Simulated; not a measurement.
# Al2Os, r2SCAN: a self-consistent calculation at fixed positions

Program: an electronic-structure code (development build), plane waves with its own PAW datasets. The cell is a crystal's, with a point defect. It was generated, and needn't be a real material.

## Input

Lengths are in Å, energies in eV and positions fractional. Keys for the starting density, mixing and convergence are left out.

```yaml
crystal:
  lattice:
    - [0.226801, 3.176723, 3.084734]
    - [3.348854, 0.026682, 3.284852]
    - [3.297407, 3.325394, 0.078129]
  atoms:
    - { symbol: Al, position: [0.258795, 0.25987, 0.197027] }
    - { symbol: Al, position: [0.749577, 0.718932, 0.760737] }
    - { symbol: Os, position: [0.012065, 0.027081, 0.970896] }
kpoints:
  mp_grid: { grid: [5, 5, 5], shift: [0.5, 0.5, 0.0] }
magnetization:
  spin_polarized: false
scf:
  occupations: { method: fermi_dirac }
  lower_state_search: "off"
hamiltonian:
  pseudopotentials: { kind: paw }
  xc: r2scan
basis:
  ecutwfc: 500
```

## Result

- Free energy: -12477.6297 eV per cell, -4159.2099 eV per atom (its zero depends on the PAW datasets)
- Energy extrapolated to zero smearing: -12477.6057 eV per cell
- Valence electrons: 22
- k-points at the start of the run: 63
- Spin: not polarised

Electrons near each atom are the smooth valence density's integral over a sphere (radii in Å: Al 1.40, Os 1.40). The spheres may overlap, only waves up to 11 Å⁻¹ are summed, and the values aren't ionic charges.

| Atom | Electrons |
|---|---|
| Al 1 | 1.89 |
| Al 2 | 1.93 |
| Os 3 | 14.77 |

Long-wave Fourier components of the smooth valence density, as its integral over the cell times exp(-iG·r), in electrons:

| h k l | d, Å | Re | Im |
|---|---|---|---|
| 1 1 1 | 3.815 | 11.1 | -0.77 |
| 0 1 0 | 3.777 | 10.7 | -1.95 |
| 0 0 1 | 3.690 | 11.1 | 2.04 |
| 1 0 0 | 3.469 | 10.3 | -0.79 |
| 1 0 1 | 3.232 | 8.60 | 0.93 |
| 0 1 1 | 3.197 | 8.60 | -0.16 |
| 1 1 0 | 3.135 | 8.22 | -2.44 |
| 1 2 1 | 2.345 | 6.40 | -1.50 |
| 1 1 2 | 2.340 | 6.60 | 0.80 |
| 0 1 -1 | 2.299 | 6.00 | -2.21 |
| 1 -1 0 | 2.211 | 5.83 | 0.59 |
| 2 1 1 | 2.205 | 5.79 | -0.85 |
| 1 0 -1 | 2.145 | 5.43 | -1.45 |
| 1 2 2 | 2.000 | 5.03 | -0.25 |

This state isn't known to be the ground state.
